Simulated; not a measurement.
# ThS2, a composed functional: a self-consistent calculation at fixed positions

Program: an electronic-structure code (development build), plane waves with its own PAW datasets. The cell is a known structure type with other elements put in, at an estimated volume. It was generated, and needn't be a real material.

## Input

Lengths are in Å, energies in eV and positions fractional. Keys for the starting density, mixing and convergence are left out.

```yaml
crystal:
  lattice:
    - [1.936575, 3.354244, 0.0]
    - [-1.936575, 3.354244, 0.0]
    - [0.0, 0.0, 6.241853]
  atoms:
    - { symbol: Th, position: [0.0, 0.0, 0.0] }
    - { symbol: S, position: [0.33333, 0.33334, 0.2492] }
    - { symbol: S, position: [0.66667, 0.66666, 0.7508] }
kpoints:
  mp_grid: { grid: [5, 5, 3], shift: [0.0, 0.0, 0.0] }
magnetization:
  spin_polarized: false
scf:
  occupations: { method: fermi_dirac }
  lower_state_search: "off"
hamiltonian:
  pseudopotentials: { kind: paw }
  xc: { exchange: { slater: 0.86, rpw86: 0.14 }, correlation: lda }
basis:
  ecutwfc: 420
```

## Result

- Free energy: -14713.3457 eV per cell, -4904.4486 eV per atom (its zero depends on the PAW datasets)
- Energy extrapolated to zero smearing: -14713.3457 eV per cell
- Valence electrons: 24
- k-points at the start of the run: 12
- Spin: not polarised

Electrons near each atom are the smooth valence density's integral over a sphere (radii in Å: Th 1.40, S 1.32). The spheres may overlap, only waves up to 11 Å⁻¹ are summed, and the values aren't ionic charges.

| Atom | Electrons |
|---|---|
| Th 1 | 8.67 |
| S 2 | 5.44 |
| S 3 | 5.44 |

Long-wave Fourier components of the smooth valence density, as the integral over the cell of the density times exp(-iG·r), in electrons:

| h k l | d, Å | Re | Im |
|---|---|---|---|
| 0 0 1 | 6.242 | 8.92 | 0.00 |
| 1 0 0 | 3.354 | 1.51 | 0.00 |
| 0 1 0 | 3.354 | 1.51 | 0.00 |
| 1 1 0 | 3.354 | 1.51 | 0.00 |
| 0 0 2 | 3.121 | -1.43 | 0.00 |
| 1 0 1 | 2.955 | -0.84 | 0.00 |
| 1 0 -1 | 2.955 | 8.19 | 0.00 |
| 0 1 1 | 2.955 | -0.84 | 0.00 |
| 0 1 -1 | 2.955 | 8.19 | 0.00 |
| 1 1 1 | 2.955 | 8.19 | 0.00 |
| 1 1 -1 | 2.955 | -0.84 | 0.00 |
| 1 0 2 | 2.285 | 3.04 | 0.00 |
| 1 0 -2 | 2.285 | 3.66 | 0.00 |
| 0 1 2 | 2.285 | 3.04 | 0.00 |

This state isn't known to be the ground state.
